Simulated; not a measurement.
# Ni8La6Ga4, PBE: a self-consistent calculation at fixed positions

Program: an electronic-structure code (development build), plane waves with its own PAW datasets. The cell is disordered. It was generated, and needn't be a real material.

## Input

Lengths are in Å, energies in eV and positions fractional. Keys for the starting density, mixing and convergence are left out.

```yaml
crystal:
  lattice:
    - [8.315318, 1.01237, -1.307653]
    - [-0.981985, 6.01781, -0.53692]
    - [-1.636192, -0.649386, 7.556738]
  atoms:
    - { symbol: Ni, position: [0.927384, 0.697148, 0.129149] }
    - { symbol: Ni, position: [0.983959, 0.372088, 0.963914] }
    - { symbol: Ni, position: [0.705142, 0.412806, 0.962763] }
    - { symbol: Ni, position: [0.78331, 0.048849, 0.004442] }
    - { symbol: La, position: [0.413864, 0.971629, 0.769205] }
    - { symbol: La, position: [0.786095, 0.692063, 0.735531] }
    - { symbol: La, position: [0.238653, 0.294391, 0.45311] }
    - { symbol: La, position: [0.402111, 0.725276, 0.356973] }
    - { symbol: Ga, position: [0.421694, 0.456607, 0.934275] }
    - { symbol: Ga, position: [0.141555, 0.290378, 0.769885] }
    - { symbol: Ga, position: [0.276389, 0.31846, 0.107491] }
    - { symbol: Ga, position: [0.736873, 0.255683, 0.254996] }
    - { symbol: La, position: [0.675591, 0.163736, 0.577131] }
    - { symbol: La, position: [0.990936, 0.904755, 0.499481] }
    - { symbol: Ni, position: [0.950184, 0.447791, 0.521078] }
    - { symbol: Ni, position: [0.676506, 0.62764, 0.235493] }
    - { symbol: Ni, position: [0.133669, 0.931368, 0.899066] }
    - { symbol: Ni, position: [0.496008, 0.011464, 0.156075] }
kpoints:
  mp_grid: { grid: [3, 3, 3], shift: [0.5, 0.0, 0.0] }
magnetization:
  spin_polarized: false
scf:
  occupations: { method: fermi_dirac }
  lower_state_search: "off"
hamiltonian:
  pseudopotentials: { kind: paw }
  xc: pbe
basis:
  ecutwfc: 420
```

## Result

- Free energy: -99348.3066 eV per cell, -5519.3504 eV per atom (its zero depends on the PAW datasets)
- Energy extrapolated to zero smearing: -99348.0059 eV per cell
- Valence electrons: 262
- k-points at the start of the run: 14
- Spin: not polarised

Electrons near each atom are the smooth valence density's integral over a sphere (radii in Å: Ni 1.38, La 1.40, Ga 1.40). The spheres may overlap, only waves up to 11 Å⁻¹ are summed, and the values aren't ionic charges.

| Atom | Electrons |
|---|---|
| Ni 1 | 17.50 |
| Ni 2 | 17.65 |
| Ni 3 | 17.85 |
| Ni 4 | 17.55 |
| La 5 | 8.41 |
| La 6 | 8.43 |
| La 7 | 8.38 |
| La 8 | 8.40 |
| Ga 9 | 12.22 |
| Ga 10 | 12.56 |
| Ga 11 | 12.41 |
| Ga 12 | 12.40 |
| La 13 | 8.41 |
| La 14 | 8.41 |
| Ni 15 | 17.69 |
| Ni 16 | 17.55 |
| Ni 17 | 17.37 |
| Ni 18 | 17.52 |

Long-wave Fourier components of the smooth valence density, as its integral over the cell times exp(-iG·r), in electrons:

| h k l | d, Å | Re | Im |
|---|---|---|---|
| 1 0 0 | 7.860 | 20.6 | 33.5 |
| 0 0 1 | 7.131 | 60.6 | -14.2 |
| 1 0 -1 | 6.666 | -28.9 | -13.6 |
| 0 1 0 | 6.045 | -17.6 | -27.4 |
| 0 1 -1 | 5.009 | -12.9 | -17.5 |
| 1 -1 0 | 4.994 | -9.09 | -14.6 |
| 1 1 -1 | 4.655 | 0.66 | -4.41 |
| 1 1 0 | 4.613 | -25.9 | -17.5 |
| 1 0 1 | 4.508 | 22.4 | 35.1 |
| 1 -1 -1 | 4.320 | 14.6 | -16.0 |
| 0 1 1 | 4.296 | 18.7 | -5.74 |
| 2 0 -1 | 4.162 | -23.6 | -5.10 |
| 2 0 0 | 3.930 | -6.29 | 4.02 |
| 1 -1 1 | 3.894 | 4.30 | -5.09 |

This state isn't known to be the ground state.
